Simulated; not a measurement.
# Cr4O6, r2SCAN: a self-consistent calculation at fixed positions

Program: an electronic-structure code (development build), plane waves with its own PAW datasets. The cell is strained, with displaced atoms. It was generated, and needn't be a real material.

## Input

Lengths are in Å, energies in eV and positions fractional. Keys for the starting density, mixing and convergence are left out.

```yaml
crystal:
  lattice:
    - [5.50190533, -0.01724461, 0.01788031]
    - [3.14163326, 4.46955464, -0.08598053]
    - [3.16424926, 1.53327525, 4.17034462]
  atoms:
    - { symbol: Cr, position: [0.09853183, 0.08595101, 0.12122094], spin: 3.0 }
    - { symbol: Cr, position: [0.40927948, 0.40109348, 0.39558125], spin: 3.0 }
    - { symbol: Cr, position: [0.90230464, 0.9156252, 0.89866488], spin: 3.0 }
    - { symbol: Cr, position: [0.59429554, 0.58800259, 0.61473247], spin: 3.0 }
    - { symbol: O, position: [0.71047592, 0.80038851, 0.2400425], spin: 0.0 }
    - { symbol: O, position: [0.24266745, 0.70731458, 0.80824101], spin: 0.0 }
    - { symbol: O, position: [0.80646715, 0.23913541, 0.70103057], spin: 0.0 }
    - { symbol: O, position: [0.3003791, 0.20060689, 0.75016024], spin: 0.0 }
    - { symbol: O, position: [0.7475054, 0.31450799, 0.19401535], spin: 0.0 }
    - { symbol: O, position: [0.19198629, 0.74850839, 0.29923144], spin: 0.0 }
kpoints:
  mp_grid: { grid: [4, 4, 4], shift: [0.5, 0.5, 0.0] }
magnetization:
  spin_polarized: true
scf:
  occupations: { method: fermi_dirac }
hamiltonian:
  pseudopotentials: { kind: paw }
  xc: r2scan
basis:
  ecutwfc: 500
```

## Result

- Free energy: -16923.0914 eV per cell, -1692.3091 eV per atom (its zero depends on the PAW datasets)
- Energy extrapolated to zero smearing: -16923.0183 eV per cell
- Valence electrons: 92
- k-points at the start of the run: 32
- Spin: collinear
- Total spin moment of the cell: about 0.8 μB

Electrons near each atom are the smooth valence density's integral over a sphere (radii in Å: Cr 1.40, O 0.95). The spheres may overlap, only waves up to 11 Å⁻¹ are summed, and the values aren't ionic charges. The spin moments are the program's own, from other spheres that don't overlap.

| Atom | Electrons | Spin moment, μB |
|---|---|---|
| Cr 1 | 17.84 | 0.91 |
| Cr 2 | 18.17 | -0.82 |
| Cr 3 | 18.96 | -0.52 |
| Cr 4 | 17.49 | 0.96 |
| O 5 | 6.29 | 0.01 |
| O 6 | 6.51 | 0.00 |
| O 7 | 6.53 | 0.00 |
| O 8 | 6.21 | 0.01 |
| O 9 | 6.49 | 0.01 |
| O 10 | 6.45 | 0.00 |

Long-wave Fourier components of the smooth valence density, as its integral over the cell times exp(-iG·r), in electrons:

| h k l | d, Å | Re | Im |
|---|---|---|---|
| 1 1 1 | 4.619 | 0.44 | 0.36 |
| 0 1 0 | 4.233 | 0.70 | -0.48 |
| 0 0 1 | 4.192 | 0.65 | -0.50 |
| 1 0 0 | 4.156 | 0.46 | 0.27 |
| 1 0 1 | 3.776 | 20.8 | -0.47 |
| 1 1 0 | 3.739 | 25.8 | 0.56 |
| 0 1 1 | 3.632 | 22.0 | 0.90 |
| 2 1 1 | 2.734 | -34.4 | 1.09 |
| 1 2 1 | 2.719 | -33.5 | 2.24 |
| 1 1 2 | 2.712 | -36.1 | 2.74 |
| 0 1 -1 | 2.585 | 24.5 | 1.63 |
| 1 -1 0 | 2.533 | 25.2 | -1.42 |
| 1 0 -1 | 2.505 | 24.3 | 1.61 |
| 2 1 2 | 2.369 | -0.16 | 1.21 |

This state isn't known to be the ground state.
